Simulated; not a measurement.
# Rh4Er2, PBE: a self-consistent calculation at fixed positions

Program: an electronic-structure code (development build), plane waves with its own PAW datasets. The cell matches entry 1524817 of the Crystallography Open Database, at 0.972 times its volume per atom.

## Input

Lengths are in Å, energies in eV and positions fractional. Keys for the starting density, mixing and convergence are left out.

```yaml
crystal:
  lattice:
    - [0.0, 3.67405833, 3.67405833]
    - [3.67405833, 0.0, 3.67405833]
    - [3.67405833, 3.67405833, 0.0]
  atoms:
    - { symbol: Rh, position: [0.625, 0.625, 0.625] }
    - { symbol: Rh, position: [0.125, 0.625, 0.625] }
    - { symbol: Rh, position: [0.625, 0.625, 0.125] }
    - { symbol: Rh, position: [0.625, 0.125, 0.625] }
    - { symbol: Er, position: [0.0, 0.0, 0.0] }
    - { symbol: Er, position: [0.25, 0.25, 0.25] }
kpoints:
  mp_grid: { grid: [4, 4, 4], shift: [0.0, 0.0, 0.0] }
magnetization:
  spin_polarized: true
scf:
  occupations: { method: fermi_dirac }
hamiltonian:
  pseudopotentials: { kind: paw }
  xc: pbe
basis:
  ecutwfc: 420
```

## Result

- Free energy: -49789.6265 eV per cell, -8298.2711 eV per atom (its zero depends on the PAW datasets)
- Energy extrapolated to zero smearing: -49789.4562 eV per cell
- Valence electrons: 112
- k-points at the start of the run: 36 (the crystal's symmetry wasn't imposed)
- Spin: collinear
- Total spin moment of the cell: about 5.5 μB

Electrons near each atom are the smooth valence density's integral over a sphere (radii in Å: Rh 1.40, Er 1.40). The spheres may overlap, only waves up to 11 Å⁻¹ are summed, and the values aren't ionic charges. The spin moments are the program's own, from other spheres that don't overlap.

| Atom | Electrons | Spin moment, μB |
|---|---|---|
| Rh 1 | 16.54 | 0.03 |
| Rh 2 | 16.54 | 0.03 |
| Rh 3 | 16.54 | 0.03 |
| Rh 4 | 16.54 | 0.03 |
| Er 5 | 20.08 | 2.67 |
| Er 6 | 20.08 | 2.67 |

Long-wave Fourier components of the smooth valence density, as its integral over the cell times exp(-iG·r), in electrons:

| h k l | d, Å | Re | Im |
|---|---|---|---|
| 0 1 0 | 4.242 | -1.52 | 1.52 |
| 1 0 0 | 4.242 | -1.52 | 1.52 |
| 0 0 1 | 4.242 | -1.52 | 1.52 |
| 1 1 1 | 4.242 | -1.52 | -1.52 |
| 0 1 -1 | 2.598 | 25.9 | 0.00 |
| 1 0 -1 | 2.598 | 25.9 | 0.00 |
| 1 2 1 | 2.598 | 25.9 | 0.00 |
| 1 -1 0 | 2.598 | 25.9 | 0.00 |
| 2 1 1 | 2.598 | 25.9 | 0.00 |
| 1 1 2 | 2.598 | 25.9 | 0.00 |
| 1 2 0 | 2.216 | 22.3 | 22.3 |
| 1 -1 1 | 2.216 | 22.3 | -22.3 |
| 1 -1 -1 | 2.216 | 22.3 | 22.3 |
| 2 1 0 | 2.216 | 22.3 | 22.3 |

This state isn't known to be the ground state. An open f shell has many self-consistent states, and a run often ends in a higher one.
